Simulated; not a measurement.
# Ho2Si4Co2, PBE: a self-consistent calculation at fixed positions

Program: an electronic-structure code (development build), plane waves with its own PAW datasets. The cell is strained, with displaced atoms. It was generated, and needn't be a real material.

## Input

Lengths are in Å, energies in eV and positions fractional. Keys for the starting density, mixing and convergence are left out.

```yaml
crystal:
  lattice:
    - [3.887554, -0.142676, 0.094401]
    - [2.235008, -8.009397, 0.332277]
    - [-0.093489, 0.138311, -4.022293]
  atoms:
    - { symbol: Ho, position: [0.096297, 0.792493, 0.694615] }
    - { symbol: Ho, position: [0.875623, 0.213675, 0.228688] }
    - { symbol: Si, position: [0.221251, 0.497563, 0.224565] }
    - { symbol: Si, position: [0.768727, 0.512636, 0.758324] }
    - { symbol: Si, position: [0.41101, 0.077726, 0.701329] }
    - { symbol: Si, position: [0.498427, 0.915579, 0.218872] }
    - { symbol: Co, position: [0.717037, 0.637396, 0.280698] }
    - { symbol: Co, position: [0.323921, 0.354833, 0.753099] }
kpoints:
  mp_grid: { grid: [5, 3, 5], shift: [0.0, 0.0, 0.0] }
magnetization:
  spin_polarized: false
scf:
  occupations: { method: fermi_dirac }
  lower_state_search: "off"
hamiltonian:
  pseudopotentials: { kind: paw }
  xc: pbe
basis:
  ecutwfc: 420
```

## Result

- Free energy: -35433.6570 eV per cell, -4429.2071 eV per atom (its zero depends on the PAW datasets)
- Energy extrapolated to zero smearing: -35432.9871 eV per cell
- Valence electrons: 92
- k-points at the start of the run: 38
- Spin: not polarised

Electrons near each atom are the smooth valence density's integral over a sphere (radii in Å: Ho 1.40, Si 1.40, Co 1.39). The spheres may overlap, only waves up to 11 Å⁻¹ are summed, and the values aren't ionic charges.

| Atom | Electrons |
|---|---|
| Ho 1 | 19.11 |
| Ho 2 | 19.08 |
| Si 3 | 4.29 |
| Si 4 | 3.94 |
| Si 5 | 3.73 |
| Si 6 | 3.69 |
| Co 7 | 17.61 |
| Co 8 | 17.38 |

Long-wave Fourier components of the smooth valence density, as its integral over the cell times exp(-iG·r), in electrons:

| h k l | d, Å | Re | Im |
|---|---|---|---|
| 0 1 0 | 7.909 | -11.8 | -0.34 |
| 0 0 1 | 4.012 | -5.62 | -0.61 |
| 0 2 0 | 3.954 | -28.0 | 0.64 |
| 1 1 0 | 3.829 | 6.39 | 2.18 |
| 1 0 0 | 3.705 | 11.9 | 2.32 |
| 0 1 -1 | 3.680 | 5.99 | -9.62 |
| 0 1 1 | 3.484 | -5.57 | -7.99 |
| 1 2 0 | 3.235 | 14.2 | -3.29 |
| 1 -1 0 | 3.023 | 10.2 | -5.39 |
| 0 2 -1 | 2.917 | 37.3 | 0.12 |
| 1 1 -1 | 2.856 | 33.6 | -2.05 |
| 1 0 -1 | 2.758 | -38.8 | 3.22 |
| 0 2 1 | 2.725 | -30.8 | -0.17 |
| 1 1 1 | 2.691 | -33.4 | -1.13 |

This state isn't known to be the ground state.
